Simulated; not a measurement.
# Fe5Y, a composed functional: a self-consistent calculation at fixed positions

Program: an electronic-structure code (development build), plane waves with its own PAW datasets. The cell is a known structure type with other elements put in, at an estimated volume. It was generated, and needn't be a real material.

## Input

Lengths are in Å, energies in eV and positions fractional. Keys for the starting density, mixing and convergence are left out.

```yaml
crystal:
  lattice:
    - [4.99090452, 0.0, 0.0]
    - [-2.49545276, 4.32225158, 0.0]
    - [0.0, 0.0, 4.04431873]
  atoms:
    - { symbol: Fe, position: [0.3333, 0.6667, 0.0] }
    - { symbol: Fe, position: [0.6666, 0.3333, 0.0] }
    - { symbol: Fe, position: [0.5, 0.0, 0.5] }
    - { symbol: Fe, position: [0.5, 0.5, 0.5] }
    - { symbol: Fe, position: [0.0, 0.5, 0.5] }
    - { symbol: "Y", position: [0.0, 0.0, 0.0] }
kpoints:
  mp_grid: { grid: [4, 4, 5], shift: [0.0, 0.0, 0.0] }
magnetization:
  spin_polarized: false
scf:
  occupations: { method: fermi_dirac, width: 0.022 }
  lower_state_search: "off"
hamiltonian:
  pseudopotentials: { kind: paw }
  xc: { exchange: { b88: 0.58, pbe: 0.42 }, correlation: pbe }
basis:
  ecutwfc: 420
```

## Result

- Free energy: -26278.4348 eV per cell, -4379.7391 eV per atom (its zero depends on the PAW datasets)
- Energy extrapolated to zero smearing: -26278.4149 eV per cell
- Valence electrons: 91
- k-points at the start of the run: 21
- Spin: not polarised

Electrons near each atom are the smooth valence density's integral over a sphere (radii in Å: Fe 1.40, Y 1.40). The spheres may overlap, only waves up to 11 Å⁻¹ are summed, and the values aren't ionic charges.

| Atom | Electrons |
|---|---|
| Fe 1 | 15.88 |
| Fe 2 | 15.88 |
| Fe 3 | 15.92 |
| Fe 4 | 15.92 |
| Fe 5 | 15.92 |
| Y 6 | 8.95 |

Long-wave Fourier components of the smooth valence density, as its integral over the cell times exp(-iG·r), in electrons:

| h k l | d, Å | Re | Im |
|---|---|---|---|
| 0 1 0 | 4.322 | -19.5 | 0.00 |
| 1 0 0 | 4.322 | -19.5 | 0.00 |
| 1 -1 0 | 4.322 | -19.5 | 0.00 |
| 0 0 1 | 4.044 | -6.10 | 0.00 |
| 0 1 1 | 2.953 | 5.15 | 0.00 |
| 0 1 -1 | 2.953 | 5.15 | 0.00 |
| 1 0 1 | 2.953 | 5.14 | 0.00 |
| 1 0 -1 | 2.953 | 5.14 | 0.00 |
| 1 -1 1 | 2.953 | 5.14 | 0.00 |
| 1 -1 -1 | 2.953 | 5.14 | 0.00 |
| 1 1 0 | 2.495 | 14.2 | 0.01 |
| 1 -2 0 | 2.495 | 14.2 | 0.01 |
| 2 -1 0 | 2.495 | 14.2 | 0.01 |
| 0 2 0 | 2.161 | 21.2 | 0.00 |

This state isn't known to be the ground state.
